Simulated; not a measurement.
# Sr2Cu3Se2O2, PBE: a self-consistent calculation at fixed positions

Program: an electronic-structure code (development build), plane waves with its own PAW datasets. The cell is a known structure type with other elements put in, then strained and with its atoms displaced. It was generated, and needn't be a real material.

## Input

Lengths are in Å, energies in eV and positions fractional. Keys for the starting density, mixing and convergence are left out.

```yaml
crystal:
  lattice:
    - [-0.003545, 4.058605, 0.002835]
    - [4.055529, -0.003545, -0.001988]
    - [2.030611, 2.020943, -9.416146]
  atoms:
    - { symbol: Sr, position: [0.616139, 0.603413, 0.812839] }
    - { symbol: Sr, position: [0.398321, 0.401263, 0.171636] }
    - { symbol: Cu, position: [0.97942, 0.027746, 0.000949] }
    - { symbol: Se, position: [0.170213, 0.146707, 0.671226] }
    - { symbol: Se, position: [0.816455, 0.826352, 0.352049] }
    - { symbol: Cu, position: [0.240678, 0.748794, 0.48452] }
    - { symbol: Cu, position: [0.755714, 0.241381, 0.522577] }
    - { symbol: O, position: [0.015438, 0.525105, 0.991727] }
    - { symbol: O, position: [0.525562, 0.010577, 0.009637] }
kpoints:
  mp_grid: { grid: [5, 5, 2], shift: [0.5, 0.5, 0.5] }
magnetization:
  spin_polarized: false
scf:
  occupations: { method: fermi_dirac }
  lower_state_search: "off"
hamiltonian:
  pseudopotentials: { kind: paw }
  xc: pbe
basis:
  ecutwfc: 420
```

## Result

- Free energy: -39043.2194 eV per cell, -4338.1355 eV per atom (its zero depends on the PAW datasets)
- Energy extrapolated to zero smearing: -39043.1791 eV per cell
- Valence electrons: 121
- k-points at the start of the run: 25
- Spin: not polarised

Electrons near each atom are the smooth valence density's integral over a sphere (radii in Å: Sr 1.40, Cu 1.40, Se 1.40, O 0.95). The spheres may overlap, only waves up to 11 Å⁻¹ are summed, and the values aren't ionic charges.

| Atom | Electrons |
|---|---|
| Sr 1 | 8.09 |
| Sr 2 | 8.08 |
| Cu 3 | 18.93 |
| Se 4 | 15.16 |
| Se 5 | 15.16 |
| Cu 6 | 18.53 |
| Cu 7 | 18.51 |
| O 8 | 5.61 |
| O 9 | 5.65 |

Long-wave Fourier components of the smooth valence density, as its integral over the cell times exp(-iG·r), in electrons:

| h k l | d, Å | Re | Im |
|---|---|---|---|
| 0 0 1 | 9.417 | -15.1 | 2.24 |
| 0 0 2 | 4.708 | 40.4 | -0.95 |
| 1 0 0 | 3.969 | 19.3 | 3.30 |
| 1 0 1 | 3.966 | 12.7 | 2.51 |
| 0 1 1 | 3.965 | 18.8 | -3.20 |
| 0 1 0 | 3.964 | 20.3 | -0.99 |
| 1 0 -1 | 3.410 | -3.46 | -1.06 |
| 0 1 2 | 3.408 | -14.5 | -1.94 |
| 1 0 2 | 3.406 | 0.57 | 5.35 |
| 0 1 -1 | 3.405 | -10.5 | -5.61 |
| 0 0 3 | 3.139 | 8.48 | -4.80 |
| 1 -1 0 | 2.871 | 6.12 | 3.79 |
| 1 1 1 | 2.866 | 7.16 | 1.88 |
| 1 0 -2 | 2.763 | 29.0 | 2.21 |

This state isn't known to be the ground state.
